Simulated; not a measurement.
# K4I4, r2SCAN: a self-consistent calculation at fixed positions

Program: an electronic-structure code (development build), plane waves with its own PAW datasets. The cell is strained, with displaced atoms. It was generated, and needn't be a real material.

## Input

Lengths are in Å, energies in eV and positions fractional. Keys for the starting density, mixing and convergence are left out.

```yaml
crystal:
  lattice:
    - [-3.537333, 3.538385, 7.017695]
    - [3.509282, -3.533221, 7.001088]
    - [3.49562, 3.508115, -0.005722]
  atoms:
    - { symbol: K, position: [0.00093, 0.998367, 0.973588] }
    - { symbol: K, position: [0.991021, 0.513038, 0.49691] }
    - { symbol: K, position: [0.502467, 0.992756, 0.478341] }
    - { symbol: K, position: [0.484166, 0.512866, 0.00756] }
    - { symbol: I, position: [0.247141, 0.257199, 0.982215] }
    - { symbol: I, position: [0.261842, 0.729391, 0.506738] }
    - { symbol: I, position: [0.766586, 0.233253, 0.493229] }
    - { symbol: I, position: [0.736089, 0.743385, 0.006292] }
kpoints:
  mp_grid: { grid: [3, 3, 4], shift: [0.5, 0.5, 0.5] }
magnetization:
  spin_polarized: false
scf:
  occupations: { method: fermi_dirac }
  lower_state_search: "off"
hamiltonian:
  pseudopotentials: { kind: paw }
  xc: r2scan
basis:
  ecutwfc: 500
```

## Result

- Free energy: -36295.5294 eV per cell, -4536.9412 eV per atom (its zero depends on the PAW datasets)
- Energy extrapolated to zero smearing: -36295.5294 eV per cell
- Valence electrons: 104
- k-points at the start of the run: 18
- Spin: not polarised

Electrons near each atom are the smooth valence density's integral over a sphere (radii in Å: K 1.40, I 1.40). The spheres may overlap, only waves up to 11 Å⁻¹ are summed, and the values aren't ionic charges.

| Atom | Electrons |
|---|---|
| K 1 | 7.82 |
| K 2 | 7.82 |
| K 3 | 7.82 |
| K 4 | 7.83 |
| I 5 | 15.15 |
| I 6 | 15.17 |
| I 7 | 15.15 |
| I 8 | 15.16 |

Long-wave Fourier components of the smooth valence density, as its integral over the cell times exp(-iG·r), in electrons:

| h k l | d, Å | Re | Im |
|---|---|---|---|
| 1 0 0 | 8.145 | -0.60 | -0.36 |
| 0 1 0 | 8.119 | -1.72 | 1.65 |
| 1 1 0 | 7.009 | 0.12 | -0.56 |
| 1 -1 0 | 4.992 | 0.52 | 7.87 |
| 0 0 1 | 4.952 | -0.11 | 0.74 |
| 2 1 0 | 4.238 | 4.03 | -0.64 |
| 0 1 -1 | 4.236 | -1.76 | -0.57 |
| 1 0 1 | 4.234 | 1.66 | 1.01 |
| 1 0 -1 | 4.229 | -4.43 | -3.14 |
| 1 2 0 | 4.227 | 2.13 | -0.67 |
| 0 1 1 | 4.220 | 0.10 | 0.32 |
| 2 0 0 | 4.072 | -25.1 | 3.53 |
| 0 2 0 | 4.059 | -24.9 | -7.13 |
| 1 1 -1 | 4.049 | -25.2 | -2.61 |

This state isn't known to be the ground state.
